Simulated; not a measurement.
# SrRuF6, a composed functional: a self-consistent calculation at fixed positions

Program: an electronic-structure code (development build), plane waves with its own PAW datasets. The cell is a known structure type with other elements put in, then strained and with its atoms displaced. It was generated, and needn't be a real material.

## Input

Lengths are in Å, energies in eV and positions fractional. Keys for the starting density, mixing and convergence are left out.

```yaml
crystal:
  lattice:
    - [3.446702, 1.995199, 2.176161]
    - [-3.587308, 2.096738, 2.306858]
    - [0.017632, -3.865043, 2.032674]
  atoms:
    - { symbol: Sr, position: [0.492188, 0.518351, 0.495194] }
    - { symbol: Ru, position: [0.983936, 0.013946, 0.009874] }
    - { symbol: F, position: [0.316629, 0.923165, 0.275267] }
    - { symbol: F, position: [0.282979, 0.229758, 0.910903] }
    - { symbol: F, position: [0.927486, 0.285533, 0.260593] }
    - { symbol: F, position: [0.740321, 0.083242, 0.756275] }
    - { symbol: F, position: [0.063483, 0.70384, 0.7214] }
    - { symbol: F, position: [0.720356, 0.738339, 0.07001] }
kpoints:
  mp_grid: { grid: [4, 4, 4], shift: [0.0, 0.0, 0.0] }
magnetization:
  spin_polarized: false
scf:
  occupations: { method: fermi_dirac }
  lower_state_search: "off"
hamiltonian:
  pseudopotentials: { kind: paw }
  xc: { exchange: r2scan, correlation: pbe }
basis:
  ecutwfc: 500
```

## Result

- Free energy: -14302.1531 eV per cell, -1787.7691 eV per atom (its zero depends on the PAW datasets)
- Energy extrapolated to zero smearing: -14302.0017 eV per cell
- Valence electrons: 68
- k-points at the start of the run: 36
- Spin: not polarised

Electrons near each atom are the smooth valence density's integral over a sphere (radii in Å: Sr 1.40, Ru 1.40, F 0.96). The spheres may overlap, only waves up to 11 Å⁻¹ are summed, and the values aren't ionic charges.

| Atom | Electrons |
|---|---|
| Sr 1 | 8.00 |
| Ru 2 | 19.36 |
| F 3 | 6.84 |
| F 4 | 6.93 |
| F 5 | 7.06 |
| F 6 | 7.20 |
| F 7 | 6.85 |
| F 8 | 6.95 |

Long-wave Fourier components of the smooth valence density, as its integral over the cell times exp(-iG·r), in electrons:

| h k l | d, Å | Re | Im |
|---|---|---|---|
| 0 1 0 | 4.610 | 13.9 | -0.47 |
| 1 0 0 | 4.406 | 11.6 | 1.62 |
| 0 0 1 | 4.225 | 14.1 | -0.32 |
| 1 -1 0 | 3.514 | 12.0 | 2.79 |
| 0 1 -1 | 3.472 | 15.9 | -1.95 |
| 1 0 -1 | 3.392 | 13.4 | 1.51 |
| 1 1 0 | 2.934 | 7.68 | -1.61 |
| 0 1 1 | 2.849 | 13.2 | -2.39 |
| 1 0 1 | 2.793 | 9.70 | 3.95 |
| 1 1 -1 | 2.759 | 16.3 | -0.09 |
| 1 -1 -1 | 2.707 | 12.9 | 0.25 |
| 1 -1 1 | 2.697 | 16.4 | 2.12 |
| 0 2 0 | 2.305 | -1.95 | -4.56 |
| 0 2 -1 | 2.214 | -15.2 | -1.67 |

This state isn't known to be the ground state.
